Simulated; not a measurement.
# C4O4, r2SCAN: a self-consistent calculation at fixed positions

Program: an electronic-structure code (development build), plane waves with its own PAW datasets. The cell is strained, with displaced atoms. It was generated, and needn't be a real material.

## Input

Lengths are in Å, energies in eV and positions fractional. Keys for the starting density, mixing and convergence are left out.

```yaml
crystal:
  lattice:
    - [5.57117464, -0.03146319, 0.00599946]
    - [-0.03146319, 5.57927735, -0.01305215]
    - [0.00599946, -0.01305215, 5.58199967]
  atoms:
    - { symbol: C, position: [0.95784405, 0.95759813, 0.95695793] }
    - { symbol: C, position: [0.54201655, 0.04092095, 0.4557726] }
    - { symbol: C, position: [0.4572744, 0.54555013, 0.04470881] }
    - { symbol: C, position: [0.03975157, 0.4606194, 0.54224412] }
    - { symbol: O, position: [0.06640038, 0.06789964, 0.06687166] }
    - { symbol: O, position: [0.4334443, 0.93106343, 0.57018854] }
    - { symbol: O, position: [0.56829483, 0.4334844, 0.93244974] }
    - { symbol: O, position: [0.93477638, 0.56687364, 0.43613085] }
kpoints:
  mp_grid: { grid: [3, 3, 3], shift: [0.0, 0.5, 0.5] }
magnetization:
  spin_polarized: false
scf:
  occupations: { method: fermi_dirac }
  lower_state_search: "off"
hamiltonian:
  pseudopotentials: { kind: paw }
  xc: r2scan
basis:
  ecutwfc: 500
```

## Result

- Free energy: -3272.0049 eV per cell, -409.0006 eV per atom (its zero depends on the PAW datasets)
- Energy extrapolated to zero smearing: -3272.0049 eV per cell
- Valence electrons: 40
- k-points at the start of the run: 14
- Spin: not polarised

Electrons near each atom are the smooth valence density's integral over a sphere (radii in Å: C 1.06, O 0.95). The spheres may overlap, only waves up to 11 Å⁻¹ are summed, and the values aren't ionic charges.

| Atom | Electrons |
|---|---|
| C 1 | 5.19 |
| C 2 | 5.10 |
| C 3 | 5.02 |
| C 4 | 5.36 |
| O 5 | 6.17 |
| O 6 | 6.14 |
| O 7 | 6.11 |
| O 8 | 6.23 |

Long-wave Fourier components of the smooth valence density, as its integral over the cell times exp(-iG·r), in electrons:

| h k l | d, Å | Re | Im |
|---|---|---|---|
| 0 0 1 | 5.582 | -0.02 | 0.16 |
| 0 1 0 | 5.579 | -0.04 | 0.19 |
| 1 0 0 | 5.571 | 0.08 | 0.05 |
| 1 -1 0 | 3.965 | -0.16 | -4.30 |
| 0 1 -1 | 3.955 | 0.26 | -4.49 |
| 1 0 1 | 3.947 | -0.13 | -4.34 |
| 1 0 -1 | 3.939 | -0.02 | 4.38 |
| 0 1 1 | 3.937 | 0.05 | -4.52 |
| 1 1 0 | 3.920 | -0.01 | -4.53 |
| 1 -1 1 | 3.240 | 22.3 | -0.99 |
| 1 -1 -1 | 3.225 | 22.0 | 1.04 |
| 1 1 -1 | 3.211 | 21.9 | -0.92 |
| 1 1 1 | 3.205 | 22.1 | 0.68 |
| 0 0 2 | 2.791 | 17.6 | -0.19 |

This state isn't known to be the ground state.
